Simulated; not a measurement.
# Ge2In2S4Pt2, a composed functional: a self-consistent calculation at fixed positions

Program: an electronic-structure code (development build), plane waves with its own PAW datasets. The cell is a known structure type with other elements put in, at an estimated volume. It was generated, and needn't be a real material.

## Input

Lengths are in Å, energies in eV and positions fractional. Keys for the starting density, mixing and convergence are left out.

```yaml
crystal:
  lattice:
    - [4.014373, 0.0, 0.0]
    - [0.0, 3.999169, 0.0]
    - [0.0, 0.0, 12.475066]
  atoms:
    - { symbol: Ge, position: [0.25, 0.25, 0.09806] }
    - { symbol: Ge, position: [0.75, 0.75, 0.90194] }
    - { symbol: In, position: [0.25, 0.25, 0.60783] }
    - { symbol: In, position: [0.75, 0.75, 0.39217] }
    - { symbol: S, position: [0.25, 0.25, 0.4116] }
    - { symbol: S, position: [0.75, 0.75, 0.5884] }
    - { symbol: S, position: [0.25, 0.25, 0.7909] }
    - { symbol: S, position: [0.75, 0.75, 0.2091] }
    - { symbol: Pt, position: [0.75, 0.25, 0.0] }
    - { symbol: Pt, position: [0.25, 0.75, 0.0] }
kpoints:
  mp_grid: { grid: [5, 5, 2], shift: [0.5, 0.0, 0.0] }
magnetization:
  spin_polarized: false
scf:
  occupations: { method: gaussian, width: 0.0151 }
  lower_state_search: "off"
hamiltonian:
  pseudopotentials: { kind: paw }
  xc: { exchange: r2scan, correlation: pbesol }
basis:
  ecutwfc: 500
```

## Result

- Free energy: -48594.0716 eV per cell, -4859.4072 eV per atom (its zero depends on the PAW datasets)
- Energy extrapolated to zero smearing: -48594.0709 eV per cell
- Valence electrons: 114
- k-points at the start of the run: 18
- Spin: not polarised

Electrons near each atom are the smooth valence density's integral over a sphere (radii in Å: Ge 1.40, In 1.40, S 1.32, Pt 1.40). The spheres may overlap, only waves up to 11 Å⁻¹ are summed, and the values aren't ionic charges.

| Atom | Electrons |
|---|---|
| Ge 1 | 13.44 |
| Ge 2 | 13.44 |
| In 3 | 11.45 |
| In 4 | 11.45 |
| S 5 | 5.38 |
| S 6 | 5.38 |
| S 7 | 5.32 |
| S 8 | 5.32 |
| Pt 9 | 17.41 |
| Pt 10 | 17.41 |

Long-wave Fourier components of the smooth valence density, as its integral over the cell times exp(-iG·r), in electrons:

| h k l | d, Å | Re | Im |
|---|---|---|---|
| 0 0 1 | 12.475 | 30.8 | 0.00 |
| 0 0 2 | 6.237 | 40.3 | 0.00 |
| 0 0 3 | 4.158 | 24.7 | 0.00 |
| 1 0 1 | 3.821 | 1.97 | 0.00 |
| 1 0 -1 | 3.821 | -1.97 | 0.00 |
| 0 1 1 | 3.808 | 1.94 | 0.00 |
| 0 1 -1 | 3.808 | -1.94 | 0.00 |
| 1 0 2 | 3.376 | -26.6 | 0.00 |
| 1 0 -2 | 3.376 | 26.6 | 0.00 |
| 0 1 2 | 3.367 | -26.6 | 0.00 |
| 0 1 -2 | 3.367 | 26.6 | 0.00 |
| 0 0 4 | 3.119 | -7.04 | 0.00 |
| 1 0 3 | 2.888 | -13.7 | 0.00 |
| 1 0 -3 | 2.888 | 13.7 | 0.00 |

This state isn't known to be the ground state.
